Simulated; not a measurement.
# La2Co2AlB, PBE with spin-orbit coupling: a self-consistent calculation at fixed positions

Program: an electronic-structure code (development build), plane waves with its own PAW datasets. The cell is a known structure type with other elements put in, at an estimated volume. It was generated, and needn't be a real material.

## Input

Lengths are in Å, energies in eV and positions fractional. Keys for the starting density, mixing and convergence are left out.

```yaml
crystal:
  lattice:
    - [-2.073208, 3.030507, 4.50456]
    - [4.146415, 0.0, 0.0]
    - [2.073208, 3.030507, -4.50456]
  atoms:
    - { symbol: La, position: [0.18923, 0.68923, 0.81077] }
    - { symbol: La, position: [0.81077, 0.31077, 0.18923] }
    - { symbol: Co, position: [0.29332, 0.0, 0.29332] }
    - { symbol: Co, position: [0.70668, 0.0, 0.70668] }
    - { symbol: Al, position: [0.5, 0.5, 0.5] }
    - { symbol: B, position: [0.0, 0.0, 0.0] }
kpoints:
  mp_grid: { grid: [4, 5, 4], shift: [0.0, 0.5, 0.0] }
magnetization:
  noncollinear: true
  spin_orbit: true
scf:
  occupations: { method: fermi_dirac }
hamiltonian:
  pseudopotentials: { kind: paw_fr }
  xc: pbe
basis:
  ecutwfc: 420
```

## Result

- Free energy: -23458.8196 eV per cell, -3909.8033 eV per atom (its zero depends on the PAW datasets)
- Energy extrapolated to zero smearing: -23458.7556 eV per cell
- Valence electrons: 62
- k-points at the start of the run: 27
- Spin: spinor wavefunctions, with every site's spin moment under 0.01 μB

Electrons near each atom are the smooth valence density's integral over a sphere (radii in Å: La 1.40, Co 1.39, Al 1.40, B 1.15). The spheres may overlap, only waves up to 11 Å⁻¹ are summed, and the values aren't ionic charges.

| Atom | Electrons |
|---|---|
| La 1 | 8.32 |
| La 2 | 8.32 |
| Co 3 | 17.15 |
| Co 4 | 17.15 |
| Al 5 | 2.31 |
| B 6 | 3.44 |

Long-wave Fourier components of the smooth valence density, as its integral over the cell times exp(-iG·r), in electrons:

| h k l | d, Å | Re | Im |
|---|---|---|---|
| 0 0 1 | 5.029 | -2.03 | 0.00 |
| 1 0 0 | 5.029 | -2.03 | 0.00 |
| 1 0 -1 | 4.505 | 23.7 | 0.00 |
| 0 1 0 | 3.767 | 24.6 | 0.00 |
| 1 -1 -1 | 3.767 | 24.6 | 0.00 |
| 0 1 1 | 3.422 | -14.5 | 0.00 |
| 1 -1 0 | 3.422 | -14.5 | 0.00 |
| 1 0 1 | 3.030 | -11.6 | 0.00 |
| 2 0 -1 | 2.691 | -11.4 | 0.00 |
| 1 0 -2 | 2.691 | -11.4 | 0.00 |
| 0 0 2 | 2.514 | -22.4 | 0.00 |
| 2 0 0 | 2.514 | -22.4 | 0.00 |
| 1 1 -1 | 2.432 | 27.6 | 0.00 |
| 2 -1 -2 | 2.432 | 27.6 | 0.00 |

This state isn't known to be the ground state.
